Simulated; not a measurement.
# Li2Ca2N2, r2SCAN: a self-consistent calculation at fixed positions

Program: an electronic-structure code (development build), plane waves with its own PAW datasets. The cell is a known structure type with other elements put in, then strained and with its atoms displaced. It was generated, and needn't be a real material.

## Input

Lengths are in Å, energies in eV and positions fractional. Keys for the starting density, mixing and convergence are left out.

```yaml
crystal:
  lattice:
    - [3.48119, 0.018165, 0.000265]
    - [0.018165, 3.508276, -0.032724]
    - [0.000561, -0.069279, 7.451629]
  atoms:
    - { symbol: Li, position: [0.008942, 0.492939, 0.085606] }
    - { symbol: Li, position: [0.520022, 0.973705, 0.930019] }
    - { symbol: Ca, position: [0.991509, 0.475817, 0.644439] }
    - { symbol: Ca, position: [0.510353, 0.993355, 0.361428] }
    - { symbol: "N", position: [0.005069, 0.52287, 0.342516] }
    - { symbol: "N", position: [0.489124, 0.00569, 0.672994] }
kpoints:
  mp_grid: { grid: [5, 5, 3], shift: [0.0, 0.0, 0.0] }
magnetization:
  spin_polarized: false
scf:
  occupations: { method: fermi_dirac }
  lower_state_search: "off"
hamiltonian:
  pseudopotentials: { kind: paw }
  xc: r2scan
basis:
  ecutwfc: 500
```

## Result

- Free energy: -4825.4985 eV per cell, -804.2498 eV per atom (its zero depends on the PAW datasets)
- Energy extrapolated to zero smearing: -4825.4443 eV per cell
- Valence electrons: 36
- k-points at the start of the run: 38
- Spin: not polarised

Electrons near each atom are the smooth valence density's integral over a sphere (radii in Å: Li 1.40, Ca 1.40, N 1.02). The spheres may overlap, only waves up to 11 Å⁻¹ are summed, and the values aren't ionic charges.

| Atom | Electrons |
|---|---|
| Li 1 | 2.99 |
| Li 2 | 2.97 |
| Ca 3 | 8.72 |
| Ca 4 | 8.70 |
| N 5 | 4.74 |
| N 6 | 4.72 |

Long-wave Fourier components of the smooth valence density, as the integral over the cell of the density times exp(-iG·r), in electrons:

| h k l | d, Å | Re | Im |
|---|---|---|---|
| 0 0 1 | 7.451 | -11.5 | 0.22 |
| 0 0 2 | 3.725 | -4.72 | 0.30 |
| 0 1 0 | 3.508 | 0.07 | -0.04 |
| 1 0 0 | 3.481 | 0.04 | 0.48 |
| 0 1 -1 | 3.197 | -1.14 | 1.31 |
| 1 0 1 | 3.154 | -0.22 | 0.80 |
| 1 0 -1 | 3.153 | -0.25 | -1.08 |
| 0 1 1 | 3.151 | 1.44 | -0.57 |
| 0 1 -2 | 2.578 | 1.77 | -7.13 |
| 1 0 2 | 2.544 | -0.51 | -7.15 |
| 1 0 -2 | 2.543 | 0.24 | 7.37 |
| 0 1 2 | 2.530 | -1.54 | 7.38 |
| 1 1 0 | 2.484 | -18.4 | -0.47 |
| 0 0 3 | 2.484 | 14.4 | -1.34 |

This state isn't known to be the ground state.
